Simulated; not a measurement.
# Ni2Pb4H2, PBE: a self-consistent calculation at fixed positions

Program: an electronic-structure code (development build), plane waves with its own PAW datasets. The cell is a known structure type with other elements put in, then strained and with its atoms displaced. It was generated, and needn't be a real material.

## Input

Lengths are in Å, energies in eV and positions fractional. Keys for the starting density, mixing and convergence are left out.

```yaml
crystal:
  lattice:
    - [4.107363, 0.002196, 0.028668]
    - [-2.05178, 3.597429, -0.001226]
    - [0.084297, 0.044507, 12.290195]
  atoms:
    - { symbol: Ni, position: [0.00128, 0.016593, 0.50016] }
    - { symbol: Ni, position: [0.012818, 0.969136, 0.003617] }
    - { symbol: Pb, position: [0.682644, 0.317958, 0.374741] }
    - { symbol: Pb, position: [0.304257, 0.643409, 0.887953] }
    - { symbol: Pb, position: [0.667731, 0.359768, 0.105714] }
    - { symbol: Pb, position: [0.299704, 0.649282, 0.622413] }
    - { symbol: H, position: [0.67125, 0.355889, 0.253433] }
    - { symbol: H, position: [0.369546, 0.688666, 0.74266] }
kpoints:
  mp_grid: { grid: [5, 5, 2], shift: [0.0, 0.0, 0.0] }
magnetization:
  spin_polarized: false
scf:
  occupations: { method: fermi_dirac }
  lower_state_search: "off"
hamiltonian:
  pseudopotentials: { kind: paw }
  xc: pbe
basis:
  ecutwfc: 420
```

## Result

- Free energy: -59330.6624 eV per cell, -7416.3328 eV per atom (its zero depends on the PAW datasets)
- Energy extrapolated to zero smearing: -59330.5854 eV per cell
- Valence electrons: 94
- k-points at the start of the run: 26
- Spin: not polarised

Electrons near each atom are the smooth valence density's integral over a sphere (radii in Å: Ni 1.38, Pb 1.40, H 0.66). The spheres may overlap, only waves up to 11 Å⁻¹ are summed, and the values aren't ionic charges.

| Atom | Electrons |
|---|---|
| Ni 1 | 17.34 |
| Ni 2 | 17.56 |
| Pb 3 | 12.23 |
| Pb 4 | 12.10 |
| Pb 5 | 12.13 |
| Pb 6 | 12.24 |
| H 7 | 0.87 |
| H 8 | 0.87 |

Long-wave Fourier components of the smooth valence density, as its integral over the cell times exp(-iG·r), in electrons:

| h k l | d, Å | Re | Im |
|---|---|---|---|
| 0 0 1 | 12.289 | 1.60 | -0.14 |
| 0 0 2 | 6.144 | 36.9 | -0.65 |
| 0 0 3 | 4.096 | 4.52 | -1.17 |
| 0 1 0 | 3.599 | 8.49 | 0.61 |
| 1 0 0 | 3.569 | 15.0 | -2.19 |
| 1 -1 0 | 3.566 | 9.53 | -2.85 |
| 0 1 1 | 3.460 | -22.2 | 3.56 |
| 0 1 -1 | 3.447 | 17.5 | 5.98 |
| 1 0 1 | 3.442 | 20.9 | -0.07 |
| 1 -1 1 | 3.432 | -19.0 | -7.42 |
| 1 -1 -1 | 3.417 | 21.4 | -5.70 |
| 1 0 -1 | 3.413 | -23.0 | -1.90 |
| 0 1 2 | 3.115 | 27.6 | 1.66 |
| 1 0 2 | 3.107 | 26.2 | -1.45 |

This state isn't known to be the ground state.
